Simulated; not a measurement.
# In4Li2Ru2, r2SCAN: a self-consistent calculation at fixed positions

Program: an electronic-structure code (development build), plane waves with its own PAW datasets. The cell is strained, with displaced atoms. It was generated, and needn't be a real material.

## Input

Lengths are in Å, energies in eV and positions fractional. Keys for the starting density, mixing and convergence are left out.

```yaml
crystal:
  lattice:
    - [-3.297261, 6.26375, 3.405681]
    - [3.377863, 0.041506, 3.403271]
    - [3.334733, 3.108293, 0.084636]
  atoms:
    - { symbol: In, position: [0.131051, 0.362178, 0.253739] }
    - { symbol: In, position: [0.616345, 0.861542, 0.273622] }
    - { symbol: In, position: [0.381818, 0.11475, 0.761091] }
    - { symbol: In, position: [0.880803, 0.622336, 0.755728] }
    - { symbol: Li, position: [0.005355, 0.999457, 0.999638] }
    - { symbol: Li, position: [0.503783, 0.526248, 0.981838] }
    - { symbol: Ru, position: [0.255634, 0.736079, 0.520035] }
    - { symbol: Ru, position: [0.742837, 0.246821, 0.497976] }
kpoints:
  mp_grid: { grid: [3, 5, 5], shift: [0.5, 0.5, 0.0] }
magnetization:
  spin_polarized: false
scf:
  occupations: { method: fermi_dirac, width: 0.1156 }
  lower_state_search: "off"
hamiltonian:
  pseudopotentials: { kind: paw }
  xc: r2scan
basis:
  ecutwfc: 500
```

## Result

- Free energy: -34640.4490 eV per cell, -4330.0561 eV per atom (its zero depends on the PAW datasets)
- Energy extrapolated to zero smearing: -34640.3639 eV per cell
- Valence electrons: 90
- k-points at the start of the run: 38
- Spin: not polarised

Electrons near each atom are the smooth valence density's integral over a sphere (radii in Å: In 1.40, Li 1.40, Ru 1.40). The spheres may overlap, only waves up to 11 Å⁻¹ are summed, and the values aren't ionic charges.

| Atom | Electrons |
|---|---|
| In 1 | 11.55 |
| In 2 | 11.59 |
| In 3 | 11.59 |
| In 4 | 11.54 |
| Li 5 | 2.80 |
| Li 6 | 2.89 |
| Ru 7 | 15.16 |
| Ru 8 | 15.11 |

Long-wave Fourier components of the smooth valence density, as its integral over the cell times exp(-iG·r), in electrons:

| h k l | d, Å | Re | Im |
|---|---|---|---|
| 1 0 0 | 7.545 | -2.00 | -0.75 |
| 0 1 1 | 4.034 | -1.77 | -0.58 |
| 0 1 0 | 4.016 | -0.52 | 0.69 |
| 1 1 1 | 3.830 | -20.1 | -0.25 |
| 2 0 0 | 3.773 | -17.2 | -0.46 |
| 1 -1 0 | 3.764 | -19.0 | 1.36 |
| 1 0 1 | 3.763 | 2.47 | -0.84 |
| 0 0 1 | 3.703 | -19.3 | 1.63 |
| 1 1 0 | 3.360 | -7.81 | -0.71 |
| 1 -1 -1 | 3.335 | -7.70 | 0.40 |
| 2 0 1 | 3.109 | -7.46 | 2.23 |
| 2 1 1 | 3.015 | 2.63 | -0.25 |
| 1 0 -1 | 3.010 | 0.56 | -1.03 |
| 2 -1 0 | 2.958 | 3.45 | -1.18 |

This state isn't known to be the ground state.
